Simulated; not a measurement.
# OH2, a composed functional: a self-consistent calculation at fixed positions

Program: an electronic-structure code (development build), plane waves with its own PAW datasets. The system is an isolated atom, molecule or cluster in a periodic box.

## Input

Lengths are in Å, energies in eV and positions fractional. Keys for the starting density, mixing and convergence are left out.

```yaml
crystal:
  lattice:
    - [10.999497, 0.0, 0.0]
    - [0.0, 11.696247, 0.0]
    - [0.0, 0.0, 10.567118]
  atoms:
    - { symbol: O, position: [0.534803399, 0.499509588, 0.484231252] }
    - { symbol: H, position: [0.501165353, 0.437484665, 0.515768748] }
    - { symbol: H, position: [0.465196601, 0.562515335, 0.484247693] }
kpoints:
  mp_grid: { grid: [1, 1, 1], shift: [0.0, 0.0, 0.0] }
magnetization:
  spin_polarized: false
scf:
  occupations: { method: gaussian, width: 0.029 }
  lower_state_search: "off"
hamiltonian:
  pseudopotentials: { kind: paw }
  xc: { exchange: r2scan, correlation: pbe }
total_charge: -1
basis:
  ecutwfc: 500
```

## Result

- Free energy: -601.5656 eV per cell, -200.5219 eV per atom (its zero depends on the PAW datasets)
- Energy extrapolated to zero smearing: -601.5574 eV per cell
- Valence electrons: 9
- k-points at the start of the run: 1
- Spin: not polarised

Electrons near each atom are the smooth valence density's integral over a sphere (radii in Å: O 0.95, H 0.66). The spheres may overlap, only waves up to 11 Å⁻¹ are summed, and the values aren't ionic charges.

| Atom | Electrons |
|---|---|
| O 1 | 6.00 |
| H 2 | 1.32 |
| H 3 | 0.84 |

Long-wave Fourier components of the smooth valence density, as its integral over the cell times exp(-iG·r), in electrons:

| h k l | d, Å | Re | Im |
|---|---|---|---|
| 0 1 0 | 11.696 | -7.62 | -0.02 |
| 1 0 0 | 10.999 | -7.57 | 1.14 |
| 0 0 1 | 10.567 | -7.69 | -0.61 |
| 1 1 0 | 8.013 | 7.37 | -1.18 |
| 1 -1 0 | 8.013 | 7.26 | -1.21 |
| 0 1 1 | 7.841 | 7.45 | 0.62 |
| 0 1 -1 | 7.841 | 7.39 | -0.60 |
| 1 0 1 | 7.620 | 7.43 | -0.60 |
| 1 0 -1 | 7.620 | 7.21 | -1.80 |
| 1 1 1 | 6.385 | -7.25 | 0.58 |
| 1 1 -1 | 6.385 | -6.96 | 1.77 |
| 1 -1 1 | 6.385 | -7.10 | 0.62 |
| 1 -1 -1 | 6.385 | -6.93 | 1.79 |
| 0 2 0 | 5.848 | 6.93 | 0.02 |

This state isn't known to be the ground state.
